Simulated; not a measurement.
# Bi2O4Be2Sr2, PBEsol: a self-consistent calculation at fixed positions

Program: an electronic-structure code (development build), plane waves with its own PAW datasets. The cell is a known structure type with other elements put in, at an estimated volume. It was generated, and needn't be a real material.

## Input

Lengths are in Å, energies in eV and positions fractional. Keys for the starting density, mixing and convergence are left out.

```yaml
crystal:
  lattice:
    - [5.391617, 0.0, 0.0]
    - [2.695809, -5.99429, 0.0]
    - [0.0, 0.0, -5.277944]
  atoms:
    - { symbol: Bi, position: [0.0796, 0.8408, 0.75] }
    - { symbol: Bi, position: [0.9204, 0.1592, 0.25] }
    - { symbol: O, position: [0.247, 0.0, 0.0] }
    - { symbol: O, position: [0.753, 0.0, 0.5] }
    - { symbol: O, position: [0.753, 0.0, 0.0] }
    - { symbol: O, position: [0.247, 0.0, 0.5] }
    - { symbol: Be, position: [0.7456, 0.5088, 0.75] }
    - { symbol: Be, position: [0.2544, 0.4912, 0.25] }
    - { symbol: Sr, position: [0.3943, 0.2114, 0.75] }
    - { symbol: Sr, position: [0.6057, 0.7886, 0.25] }
kpoints:
  mp_grid: { grid: [4, 3, 4], shift: [0.0, 0.5, 0.5] }
magnetization:
  spin_polarized: false
scf:
  occupations: { method: fermi_dirac }
  lower_state_search: "off"
hamiltonian:
  pseudopotentials: { kind: paw }
  xc: pbesol
basis:
  ecutwfc: 420
```

## Result

- Free energy: -33888.9736 eV per cell, -3388.8974 eV per atom (its zero depends on the PAW datasets)
- Energy extrapolated to zero smearing: -33888.9209 eV per cell
- Valence electrons: 78
- k-points at the start of the run: 14
- Spin: not polarised

Electrons near each atom are the smooth valence density's integral over a sphere (radii in Å: Bi 1.40, O 0.95, Be 1.31, Sr 1.40). The spheres may overlap, only waves up to 11 Å⁻¹ are summed, and the values aren't ionic charges.

| Atom | Electrons |
|---|---|
| Bi 1 | 13.13 |
| Bi 2 | 13.13 |
| O 3 | 5.79 |
| O 4 | 5.79 |
| O 5 | 5.79 |
| O 6 | 5.79 |
| Be 7 | 1.27 |
| Be 8 | 1.27 |
| Sr 9 | 8.37 |
| Sr 10 | 8.37 |

Long-wave Fourier components of the smooth valence density, as its integral over the cell times exp(-iG·r), in electrons:

| h k l | d, Å | Re | Im |
|---|---|---|---|
| 0 1 0 | 5.994 | 36.8 | 0.00 |
| 1 0 0 | 4.917 | 8.88 | 0.00 |
| 1 1 0 | 4.917 | 8.88 | 0.00 |
| 0 1 1 | 3.961 | -4.95 | 0.00 |
| 0 1 -1 | 3.961 | 4.95 | 0.00 |
| 1 0 1 | 3.598 | 14.6 | 0.00 |
| 1 0 -1 | 3.598 | -14.6 | 0.00 |
| 1 1 1 | 3.598 | -14.6 | 0.00 |
| 1 1 -1 | 3.598 | 14.6 | 0.00 |
| 1 -1 0 | 3.211 | 5.48 | 0.00 |
| 1 2 0 | 3.211 | 5.48 | 0.00 |
| 0 2 0 | 2.997 | 4.21 | 0.00 |
| 1 2 1 | 2.743 | -22.6 | 0.00 |
| 1 2 -1 | 2.743 | 22.6 | 0.00 |

This state isn't known to be the ground state.
